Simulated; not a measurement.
# VSe6AgC2, PBE: a self-consistent calculation at fixed positions

Program: an electronic-structure code (development build), plane waves with its own PAW datasets. The cell is a known structure type with other elements put in, then strained and with its atoms displaced. It was generated, and needn't be a real material.

## Input

Lengths are in Å, energies in eV and positions fractional. Keys for the starting density, mixing and convergence are left out.

```yaml
crystal:
  lattice:
    - [6.190839, 0.161261, 0.05613]
    - [2.955267, -5.225878, -0.041629]
    - [1.91365, -0.033145, -6.301799]
  atoms:
    - { symbol: V, position: [0.317631, 0.340819, 0.00024] }
    - { symbol: Se, position: [0.377245, 0.669093, 0.740366] }
    - { symbol: Se, position: [0.94351, 0.637624, 0.25502] }
    - { symbol: Ag, position: [0.661844, 0.663553, 0.020925] }
    - { symbol: Se, position: [0.720409, 0.038893, 0.738209] }
    - { symbol: Se, position: [0.201661, 0.075377, 0.251478] }
    - { symbol: C, position: [0.035776, 0.998487, 0.838294] }
    - { symbol: C, position: [0.959812, 0.978916, 0.171172] }
    - { symbol: Se, position: [0.594148, 0.321002, 0.254052] }
    - { symbol: Se, position: [0.127893, 0.335676, 0.756012] }
kpoints:
  mp_grid: { grid: [4, 4, 3], shift: [0.5, 0.5, 0.5] }
magnetization:
  spin_polarized: false
scf:
  occupations: { method: fermi_dirac }
  lower_state_search: "off"
hamiltonian:
  pseudopotentials: { kind: paw }
  xc: pbe
basis:
  ecutwfc: 420
```

## Result

- Free energy: -43815.2109 eV per cell, -4381.5211 eV per atom (its zero depends on the PAW datasets)
- Energy extrapolated to zero smearing: -43815.1273 eV per cell
- Valence electrons: 136
- k-points at the start of the run: 24
- Spin: not polarised

Electrons near each atom are the smooth valence density's integral over a sphere (radii in Å: V 1.40, Se 1.40, Ag 1.40, C 1.06). The spheres may overlap, only waves up to 11 Å⁻¹ are summed, and the values aren't ionic charges.

| Atom | Electrons |
|---|---|
| V 1 | 12.48 |
| Se 2 | 14.96 |
| Se 3 | 15.05 |
| Ag 4 | 18.08 |
| Se 5 | 14.92 |
| Se 6 | 15.09 |
| C 7 | 3.37 |
| C 8 | 3.46 |
| Se 9 | 14.94 |
| Se 10 | 15.02 |

Long-wave Fourier components of the smooth valence density, as its integral over the cell times exp(-iG·r), in electrons:

| h k l | d, Å | Re | Im |
|---|---|---|---|
| 0 0 1 | 6.317 | 29.6 | -2.41 |
| 1 0 0 | 5.309 | -4.03 | -2.64 |
| 0 1 0 | 5.300 | -11.0 | -6.16 |
| 1 1 0 | 5.054 | -9.07 | 1.96 |
| 1 0 1 | 4.651 | -0.38 | -4.38 |
| 1 1 1 | 4.548 | -17.5 | -2.08 |
| 0 1 1 | 4.113 | -13.4 | 6.72 |
| 0 1 -1 | 4.010 | -7.86 | 0.72 |
| 1 0 -1 | 3.655 | -15.1 | 8.97 |
| 1 1 -1 | 3.534 | -4.06 | -8.95 |
| 0 0 2 | 3.159 | -47.6 | -3.94 |
| 1 -1 0 | 3.116 | 23.7 | 3.34 |
| 1 0 2 | 3.056 | -9.55 | 12.0 |
| 1 1 2 | 3.047 | -11.5 | -10.1 |

This state isn't known to be the ground state.
